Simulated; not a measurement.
# Zr3Os4, a composed functional: a self-consistent calculation at fixed positions

Program: an electronic-structure code (development build), plane waves with its own PAW datasets. The cell is a crystal's, with a point defect. It was generated, and needn't be a real material.

## Input

Lengths are in Å, energies in eV and positions fractional. Keys for the starting density, mixing and convergence are left out.

```yaml
crystal:
  lattice:
    - [6.392194, 3.245814, 0.063918]
    - [-0.006223, 6.504073, 0.07098]
    - [0.014214, 0.03549, 3.170555]
  atoms:
    - { symbol: Zr, position: [0.224649, 0.161822, 0.43752] }
    - { symbol: Zr, position: [0.276313, 0.601884, 0.549475] }
    - { symbol: Zr, position: [0.758717, 0.874892, 0.524046] }
    - { symbol: Os, position: [0.013051, 0.967461, 0.998059] }
    - { symbol: Os, position: [0.979195, 0.517877, 0.981113] }
    - { symbol: Os, position: [0.479604, 0.264306, 0.986114] }
    - { symbol: Os, position: [0.50123, 0.765098, 0.971182] }
kpoints:
  mp_grid: { grid: [3, 3, 6], shift: [0.5, 0.5, 0.0] }
magnetization:
  spin_polarized: false
scf:
  occupations: { method: fermi_dirac }
  lower_state_search: "off"
hamiltonian:
  pseudopotentials: { kind: paw }
  xc: { exchange: { rpbe: 0.3, slater: 0.7 }, correlation: pbe }
basis:
  ecutwfc: 420
```

## Result

- Free energy: -56799.5402 eV per cell, -8114.2200 eV per atom (its zero depends on the PAW datasets)
- Energy extrapolated to zero smearing: -56799.4340 eV per cell
- Valence electrons: 100
- k-points at the start of the run: 28
- Spin: not polarised

Electrons near each atom are the smooth valence density's integral over a sphere (radii in Å: Zr 1.40, Os 1.40). The spheres may overlap, only waves up to 11 Å⁻¹ are summed, and the values aren't ionic charges.

| Atom | Electrons |
|---|---|
| Zr 1 | 10.39 |
| Zr 2 | 10.57 |
| Zr 3 | 10.48 |
| Os 4 | 14.82 |
| Os 5 | 14.87 |
| Os 6 | 14.95 |
| Os 7 | 14.74 |

Long-wave Fourier components of the smooth valence density, as its integral over the cell times exp(-iG·r), in electrons:

| h k l | d, Å | Re | Im |
|---|---|---|---|
| 1 0 0 | 6.395 | 0.43 | -10.8 |
| 0 1 0 | 5.801 | 3.99 | 8.68 |
| 1 1 0 | 5.792 | -8.77 | 9.04 |
| 1 -1 0 | 3.569 | 9.80 | 2.88 |
| 2 1 0 | 3.562 | -3.76 | -6.67 |
| 1 2 0 | 3.251 | 19.2 | 1.24 |
| 2 0 0 | 3.198 | 19.3 | 4.07 |
| 0 0 1 | 3.170 | 19.9 | 4.33 |
| 0 2 0 | 2.901 | -1.62 | 0.12 |
| 2 2 0 | 2.896 | 0.44 | 9.03 |
| 1 0 1 | 2.850 | -1.46 | 2.28 |
| 1 0 -1 | 2.830 | 1.10 | 5.73 |
| 1 1 1 | 2.809 | -0.01 | -2.02 |
| 0 1 1 | 2.800 | -6.54 | -2.72 |

This state isn't known to be the ground state.
